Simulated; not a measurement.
# CH4, PBEsol: a self-consistent calculation at fixed positions

Program: an electronic-structure code (development build), plane waves with its own PAW datasets. The system is an isolated atom, molecule or cluster in a periodic box.

## Input

Lengths are in Å, energies in eV and positions fractional. Keys for the starting density, mixing and convergence are left out.

```yaml
crystal:
  lattice:
    - [11.953818, 0.0, 0.0]
    - [0.0, 11.816628, 0.0]
    - [0.0, 0.0, 11.857718]
  atoms:
    - { symbol: C, position: [0.504068649, 0.477334981, 0.513156302] }
    - { symbol: H, position: [0.4322771, 0.437295788, 0.495169361] }
    - { symbol: H, position: [0.5677229, 0.437668731, 0.564219554] }
    - { symbol: H, position: [0.488076424, 0.562704212, 0.552150901] }
    - { symbol: H, position: [0.554396502, 0.510528836, 0.435780446] }
kpoints:
  mp_grid: { grid: [1, 1, 1], shift: [0.0, 0.0, 0.0] }
magnetization:
  spin_polarized: false
scf:
  occupations: { method: gaussian, width: 0.0161 }
  lower_state_search: "off"
hamiltonian:
  pseudopotentials: { kind: paw }
  xc: pbesol
basis:
  ecutwfc: 420
```

## Result

- Free energy: -310.0126 eV per cell, -62.0025 eV per atom (its zero depends on the PAW datasets)
- Energy extrapolated to zero smearing: -310.0126 eV per cell
- Valence electrons: 8
- k-points at the start of the run: 1
- Spin: not polarised

Electrons near each atom are the smooth valence density's integral over a sphere (radii in Å: C 1.06, H 0.66). The spheres may overlap, only waves up to 11 Å⁻¹ are summed, and the values aren't ionic charges.

| Atom | Electrons |
|---|---|
| C 1 | 4.59 |
| H 2 | 0.98 |
| H 3 | 0.87 |
| H 4 | 0.82 |
| H 5 | 0.78 |

Long-wave Fourier components of the smooth valence density, as its integral over the cell times exp(-iG·r), in electrons:

| h k l | d, Å | Re | Im |
|---|---|---|---|
| 1 0 0 | 11.954 | -7.54 | 0.35 |
| 0 0 1 | 11.858 | -7.53 | 0.60 |
| 0 1 0 | 11.817 | -7.49 | -0.86 |
| 1 0 1 | 8.418 | 7.08 | -0.86 |
| 1 0 -1 | 8.418 | 7.12 | 0.28 |
| 1 1 0 | 8.404 | 7.09 | 0.45 |
| 1 -1 0 | 8.404 | 7.04 | -1.12 |
| 0 1 1 | 8.370 | 7.13 | 0.29 |
| 0 1 -1 | 8.370 | 6.98 | 1.36 |
| 1 1 1 | 6.856 | -6.73 | 0.11 |
| 1 1 -1 | 6.856 | -6.62 | -1.05 |
| 1 -1 1 | 6.856 | -6.57 | 1.48 |
| 1 -1 -1 | 6.856 | -6.71 | 0.59 |
| 2 0 0 | 5.977 | 6.31 | -0.60 |

This state isn't known to be the ground state.
